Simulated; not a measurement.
# Cr6Sn2, r2SCAN: a self-consistent calculation at fixed positions

Program: an electronic-structure code (development build), plane waves with its own PAW datasets. The cell is a known structure type with other elements put in, then strained and with its atoms displaced. It was generated, and needn't be a real material.

## Input

Lengths are in Å, energies in eV and positions fractional. Keys for the starting density, mixing and convergence are left out.

```yaml
crystal:
  lattice:
    - [4.931247, -0.003101, 0.000436]
    - [-0.003101, 4.910022, -0.010182]
    - [0.000436, -0.010182, 4.91472]
  atoms:
    - { symbol: Cr, position: [0.252368, 0.003516, 0.501934] }
    - { symbol: Cr, position: [0.4998, 0.76058, 0.023316] }
    - { symbol: Cr, position: [0.751686, 0.990618, 0.495205] }
    - { symbol: Cr, position: [0.486474, 0.243529, 0.967458] }
    - { symbol: Cr, position: [0.020143, 0.515232, 0.742208] }
    - { symbol: Cr, position: [0.994033, 0.478525, 0.268436] }
    - { symbol: Sn, position: [0.993262, 0.995406, 0.991822] }
    - { symbol: Sn, position: [0.485217, 0.50466, 0.511875] }
kpoints:
  mp_grid: { grid: [4, 4, 4], shift: [0.0, 0.5, 0.0] }
magnetization:
  spin_polarized: false
scf:
  occupations: { method: fermi_dirac }
  lower_state_search: "off"
hamiltonian:
  pseudopotentials: { kind: paw }
  xc: r2scan
basis:
  ecutwfc: 500
```

## Result

- Free energy: -32368.6461 eV per cell, -4046.0808 eV per atom (its zero depends on the PAW datasets)
- Energy extrapolated to zero smearing: -32368.5036 eV per cell
- Valence electrons: 112
- k-points at the start of the run: 32
- Spin: not polarised

Electrons near each atom are the smooth valence density's integral over a sphere (radii in Å: Cr 1.40, Sn 1.40). The spheres may overlap, only waves up to 11 Å⁻¹ are summed, and the values aren't ionic charges.

| Atom | Electrons |
|---|---|
| Cr 1 | 13.49 |
| Cr 2 | 13.46 |
| Cr 3 | 13.46 |
| Cr 4 | 13.47 |
| Cr 5 | 13.52 |
| Cr 6 | 13.44 |
| Sn 7 | 12.65 |
| Sn 8 | 12.70 |

Long-wave Fourier components of the smooth valence density, as its integral over the cell times exp(-iG·r), in electrons:

| h k l | d, Å | Re | Im |
|---|---|---|---|
| 1 0 0 | 4.931 | -0.07 | -2.66 |
| 0 0 1 | 4.915 | -2.33 | 1.94 |
| 0 1 0 | 4.910 | 1.42 | 0.61 |
| 1 -1 0 | 3.482 | -1.68 | 2.54 |
| 1 0 1 | 3.481 | -1.25 | -0.42 |
| 0 1 -1 | 3.481 | -0.66 | 0.34 |
| 1 0 -1 | 3.481 | -5.96 | 1.21 |
| 1 1 0 | 3.477 | -4.71 | 1.70 |
| 0 1 1 | 3.466 | 1.78 | -0.70 |
| 1 -1 1 | 2.845 | 4.73 | 0.18 |
| 1 1 -1 | 2.842 | 6.94 | -0.87 |
| 1 -1 -1 | 2.837 | -3.40 | -1.89 |
| 1 1 1 | 2.835 | -5.81 | 0.89 |
| 2 0 0 | 2.466 | 29.1 | 2.18 |

This state isn't known to be the ground state.
